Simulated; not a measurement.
# CuSbLi2, HSE06: a self-consistent calculation at fixed positions

Program: an electronic-structure code (development build), plane waves with its own PAW datasets. The cell is a known structure type with other elements put in, at an estimated volume. It was generated, and needn't be a real material.

## Input

Lengths are in Å, energies in eV and positions fractional. Keys for the starting density, mixing and convergence are left out.

```yaml
crystal:
  lattice:
    - [0.0, 3.233684, 3.233684]
    - [3.233684, 0.0, 3.233684]
    - [3.233684, 3.233684, 0.0]
  atoms:
    - { symbol: Cu, position: [0.75, 0.75, 0.75] }
    - { symbol: Sb, position: [0.0, 0.0, 0.0] }
    - { symbol: Li, position: [0.5, 0.5, 0.5] }
    - { symbol: Li, position: [0.25, 0.25, 0.25] }
kpoints:
  mp_grid: { grid: [3, 3, 3], shift: [0, 0, 0] }
magnetization:
  spin_polarized: false
scf:
  occupations: { method: fermi_dirac, width: 0.014 }
hamiltonian:
  pseudopotentials: { kind: paw }
  xc: hse06
basis:
  ecutwfc: 420
```

## Result

The hybrid ran on the mesh above. Its free energy and density were then corrected to a 5×5×5 mesh, by adding the change that a PBE run showed between the two meshes.

- Free energy: -13524.4467 eV per cell, -3381.1117 eV per atom (its zero depends on the PAW datasets)
- Valence electrons: 40
- k-points at the start of the run: 4
- Spin: not polarised

Electrons near each atom are the smooth valence density's integral over a sphere (radii in Å: Cu 1.40, Sb 1.40, Li 1.40). The spheres may overlap, only waves up to 11 Å⁻¹ are summed, and the values aren't ionic charges.

| Atom | Electrons |
|---|---|
| Cu 1 | 18.34 |
| Sb 2 | 13.22 |
| Li 3 | 2.61 |
| Li 4 | 2.79 |

Long-wave Fourier components of the smooth valence density, as its integral over the cell times exp(-iG·r), in electrons:

| h k l | d, Å | Re | Im |
|---|---|---|---|
| 0 0 1 | 3.734 | 8.43 | 13.8 |
| 0 1 0 | 3.734 | 8.43 | 13.8 |
| 1 0 0 | 3.734 | 8.43 | 13.8 |
| 1 1 1 | 3.734 | 8.43 | -13.8 |
| 0 1 1 | 3.234 | -5.66 | 0.00 |
| 1 0 1 | 3.234 | -5.66 | 0.00 |
| 1 1 0 | 3.234 | -5.66 | 0.00 |
| 0 1 -1 | 2.287 | 22.5 | 0.00 |
| 1 0 -1 | 2.287 | 22.5 | 0.00 |
| 1 1 2 | 2.287 | 22.5 | 0.00 |
| 1 2 1 | 2.287 | 22.5 | 0.00 |
| 1 -1 0 | 2.287 | 22.5 | 0.00 |
| 2 1 1 | 2.287 | 22.5 | 0.00 |
| 0 1 2 | 1.950 | 4.14 | -9.74 |

This state isn't known to be the ground state.
